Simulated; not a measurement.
# C3Cl2In6, PBE: a self-consistent calculation at fixed positions

Program: an electronic-structure code (development build), plane waves with its own PAW datasets. The cell is a known structure type with other elements put in, at an estimated volume. It was generated, and needn't be a real material.

## Input

Lengths are in Å, energies in eV and positions fractional. Keys for the starting density, mixing and convergence are left out.

```yaml
crystal:
  lattice:
    - [1.986662, 3.440999, 0.0]
    - [-1.986662, 3.440999, 0.0]
    - [0.0, -2.293995, 16.323082]
  atoms:
    - { symbol: C, position: [0.8641, 0.8641, 0.5923] }
    - { symbol: Cl, position: [0.2597, 0.2597, 0.7791] }
    - { symbol: In, position: [0.9137, 0.9137, 0.7411] }
    - { symbol: Cl, position: [0.7406, 0.7406, 0.2218] }
    - { symbol: In, position: [0.3092, 0.3092, 0.9276] }
    - { symbol: In, position: [0.8069, 0.8069, 0.4207] }
    - { symbol: In, position: [0.085, 0.085, 0.255] }
    - { symbol: C, position: [0.0, 0.0, 0.0] }
    - { symbol: In, position: [0.1911, 0.1911, 0.5733] }
    - { symbol: C, position: [0.1351, 0.1351, 0.4053] }
    - { symbol: In, position: [0.691, 0.691, 0.073] }
kpoints:
  mp_grid: { grid: [5, 5, 2], shift: [0.0, 0.0, 0.0] }
magnetization:
  spin_polarized: false
scf:
  occupations: { method: fermi_dirac, width: 0.0134 }
  lower_state_search: "off"
hamiltonian:
  pseudopotentials: { kind: paw }
  xc: pbe
basis:
  ecutwfc: 420
```

## Result

- Free energy: -36486.1018 eV per cell, -3316.9183 eV per atom (its zero depends on the PAW datasets)
- Energy extrapolated to zero smearing: -36486.1006 eV per cell
- Valence electrons: 104
- k-points at the start of the run: 18
- Spin: not polarised

Electrons near each atom are the smooth valence density's integral over a sphere (radii in Å: C 1.06, Cl 1.28, In 1.40). The spheres may overlap, only waves up to 11 Å⁻¹ are summed, and the values aren't ionic charges.

| Atom | Electrons |
|---|---|
| C 1 | 3.50 |
| Cl 2 | 6.52 |
| In 3 | 11.72 |
| Cl 4 | 6.54 |
| In 5 | 11.43 |
| In 6 | 11.49 |
| In 7 | 11.75 |
| C 8 | 3.32 |
| In 9 | 11.48 |
| C 10 | 3.51 |
| In 11 | 11.43 |

Long-wave Fourier components of the smooth valence density, as its integral over the cell times exp(-iG·r), in electrons:

| h k l | d, Å | Re | Im |
|---|---|---|---|
| 0 0 1 | 16.323 | -1.04 | -0.54 |
| 0 0 2 | 8.162 | -0.48 | -0.01 |
| 0 0 3 | 5.441 | 3.38 | 0.01 |
| 0 0 4 | 4.081 | 12.9 | 0.24 |
| 0 1 0 | 3.433 | 20.2 | 0.11 |
| 1 0 0 | 3.433 | 20.2 | 0.11 |
| 1 1 -1 | 3.433 | 20.2 | -0.11 |
| 0 1 -1 | 3.408 | -22.8 | 0.07 |
| 1 0 -1 | 3.408 | -22.8 | 0.07 |
| 1 1 0 | 3.408 | -22.8 | -0.07 |
| 0 1 1 | 3.313 | -0.62 | -0.19 |
| 1 0 1 | 3.313 | -0.62 | -0.19 |
| 1 1 -2 | 3.313 | -0.63 | 0.19 |
| 0 0 5 | 3.265 | 11.7 | 1.13 |

This state isn't known to be the ground state.
